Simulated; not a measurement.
# Cu2Si2Gd, a composed functional: a self-consistent calculation at fixed positions

Program: an electronic-structure code (development build), plane waves with its own PAW datasets. The cell is strained, with displaced atoms. It was generated, and needn't be a real material.

## Input

Lengths are in Å, energies in eV and positions fractional. Keys for the starting density, mixing and convergence are left out.

```yaml
crystal:
  lattice:
    - [0.00712, 3.827666, 0.004247]
    - [3.829467, 0.00712, -0.009646]
    - [1.930582, 1.911982, -4.888445]
  atoms:
    - { symbol: Cu, position: [0.724578, 0.240604, 0.504746], spin: 1.0 }
    - { symbol: Cu, position: [0.224534, 0.75001, 0.466143], spin: 1.0 }
    - { symbol: Si, position: [0.387184, 0.321279, 0.292996] }
    - { symbol: Si, position: [0.654743, 0.602276, 0.720758] }
    - { symbol: Gd, position: [0.051431, 0.036884, 0.996288], spin: -7.0 }
kpoints:
  mp_grid: { grid: [3, 3, 2], shift: [0, 0, 0] }
magnetization:
  spin_polarized: true
scf:
  occupations: { method: fermi_dirac }
hamiltonian:
  pseudopotentials: { kind: paw }
  xc:
    exchange: hjs_pbesol
    correlation: pbesol
    exx: { coeff: 0.308, omega: 0.234 }
basis:
  ecutwfc: 420
```

## Result

The hybrid ran on the mesh above. Its free energy and density were then corrected to a 5×5×4 mesh, by adding the change that a PBEsol run showed between the two meshes.

- Free energy: -23721.3181 eV per cell, -4744.2636 eV per atom (its zero depends on the PAW datasets)
- Valence electrons: 64
- k-points at the start of the run: 10
- Spin: collinear
- Total spin moment of the cell: about -7.1 μB

Electrons near each atom are the smooth valence density's integral over a sphere (radii in Å: Cu 1.40, Si 1.40, Gd 1.40). The spheres may overlap, only waves up to 11 Å⁻¹ are summed, and the values aren't ionic charges. The spin moments are the program's own, from other spheres that don't overlap.

| Atom | Electrons | Spin moment, μB |
|---|---|---|
| Cu 1 | 19.60 | 0.00 |
| Cu 2 | 19.58 | 0.00 |
| Si 3 | 4.36 | 0.01 |
| Si 4 | 4.02 | 0.01 |
| Gd 5 | 15.83 | -7.07 |

Long-wave Fourier components of the smooth valence density, as its integral over the cell times exp(-iG·r), in electrons:

| h k l | d, Å | Re | Im |
|---|---|---|---|
| 0 0 1 | 4.886 | -20.6 | -2.72 |
| 0 1 1 | 3.571 | 12.5 | -2.55 |
| 1 0 0 | 3.567 | 9.10 | -3.52 |
| 1 0 1 | 3.561 | 5.82 | -4.15 |
| 0 1 0 | 3.559 | 10.5 | -3.24 |
| 1 1 1 | 2.712 | -17.0 | -12.4 |
| 1 -1 0 | 2.702 | -16.8 | -5.12 |
| 0 1 2 | 2.487 | 3.94 | -2.61 |
| 1 0 -1 | 2.483 | 12.2 | -2.80 |
| 1 0 2 | 2.478 | 15.2 | -0.44 |
| 0 1 -1 | 2.475 | 5.19 | -1.62 |
| 0 0 2 | 2.443 | 32.5 | 5.12 |
| 1 1 2 | 2.373 | 30.3 | 5.26 |
| 1 -1 -1 | 2.370 | 33.5 | 0.18 |

This state isn't known to be the ground state.
